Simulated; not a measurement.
# K2Yb2Si2S7Se, r2SCAN: a self-consistent calculation at fixed positions

Program: an electronic-structure code (development build), plane waves with its own PAW datasets. The cell is a crystal's, with a point defect. It was generated, and needn't be a real material.

## Input

Lengths are in Å, energies in eV and positions fractional. Keys for the starting density, mixing and convergence are left out.

```yaml
crystal:
  lattice:
    - [6.372206, 0.092441, -0.080395]
    - [0.095968, 6.69537, -0.054259]
    - [-2.788488, -0.106367, 8.278681]
  atoms:
    - { symbol: K, position: [0.265192, 0.18215, 0.053129] }
    - { symbol: K, position: [0.732032, 0.690769, 0.948406] }
    - { symbol: Yb, position: [0.217831, 0.177875, 0.558553] }
    - { symbol: Yb, position: [0.754261, 0.662487, 0.445957] }
    - { symbol: Si, position: [0.204085, 0.712577, 0.322852] }
    - { symbol: Si, position: [0.787364, 0.206658, 0.68189] }
    - { symbol: S, position: [0.019405, 0.454993, 0.302476] }
    - { symbol: Se, position: [0.017334, 0.949411, 0.713425] }
    - { symbol: S, position: [0.952336, 0.946105, 0.287278] }
    - { symbol: S, position: [0.036187, 0.415099, 0.710214] }
    - { symbol: S, position: [0.586398, 0.195574, 0.822324] }
    - { symbol: S, position: [0.426047, 0.676177, 0.175766] }
    - { symbol: S, position: [0.426634, 0.732843, 0.564302] }
    - { symbol: S, position: [0.569788, 0.250874, 0.431693] }
kpoints:
  mp_grid: { grid: [3, 3, 3], shift: [0.0, 0.5, 0.5] }
magnetization:
  spin_polarized: false
scf:
  occupations: { method: fermi_dirac }
  lower_state_search: standard
hamiltonian:
  pseudopotentials: { kind: paw }
  xc: r2scan
basis:
  ecutwfc: 500
```

## Result

- Free energy: -43812.8352 eV per cell, -3129.4882 eV per atom (its zero depends on the PAW datasets)
- Energy extrapolated to zero smearing: -43812.5823 eV per cell
- Valence electrons: 132
- k-points at the start of the run: 14
- Spin: not polarised

Electrons near each atom are the smooth valence density's integral over a sphere (radii in Å: K 1.40, Yb 1.40, Si 1.40, S 1.32, Se 1.40). The spheres may overlap, only waves up to 11 Å⁻¹ are summed, and the values aren't ionic charges.

| Atom | Electrons |
|---|---|
| K 1 | 7.81 |
| K 2 | 7.80 |
| Yb 3 | 22.03 |
| Yb 4 | 21.97 |
| Si 5 | 4.06 |
| Si 6 | 4.23 |
| S 7 | 5.51 |
| Se 8 | 15.29 |
| S 9 | 5.41 |
| S 10 | 5.56 |
| S 11 | 5.50 |
| S 12 | 5.41 |
| S 13 | 5.47 |
| S 14 | 5.39 |

Long-wave Fourier components of the smooth valence density, as its integral over the cell times exp(-iG·r), in electrons:

| h k l | d, Å | Re | Im |
|---|---|---|---|
| 0 0 1 | 8.242 | -42.6 | 10.0 |
| 0 1 0 | 6.693 | 6.94 | 1.13 |
| 1 0 0 | 6.012 | 15.9 | -1.13 |
| 1 0 -1 | 5.869 | -15.2 | -10.6 |
| 0 1 -1 | 5.236 | -14.3 | -17.9 |
| 0 1 1 | 5.156 | 15.5 | 18.6 |
| 1 1 0 | 4.522 | -24.1 | -20.7 |
| 1 1 -1 | 4.486 | 14.7 | 6.94 |
| 1 -1 0 | 4.424 | 46.3 | -18.9 |
| 1 -1 -1 | 4.343 | -23.8 | 2.77 |
| 1 0 1 | 4.236 | -1.80 | 10.4 |
| 0 0 2 | 4.121 | 15.3 | -4.21 |
| 1 0 -2 | 4.088 | 15.7 | 7.58 |
| 1 1 1 | 3.591 | 13.2 | 21.5 |

This state isn't known to be the ground state.
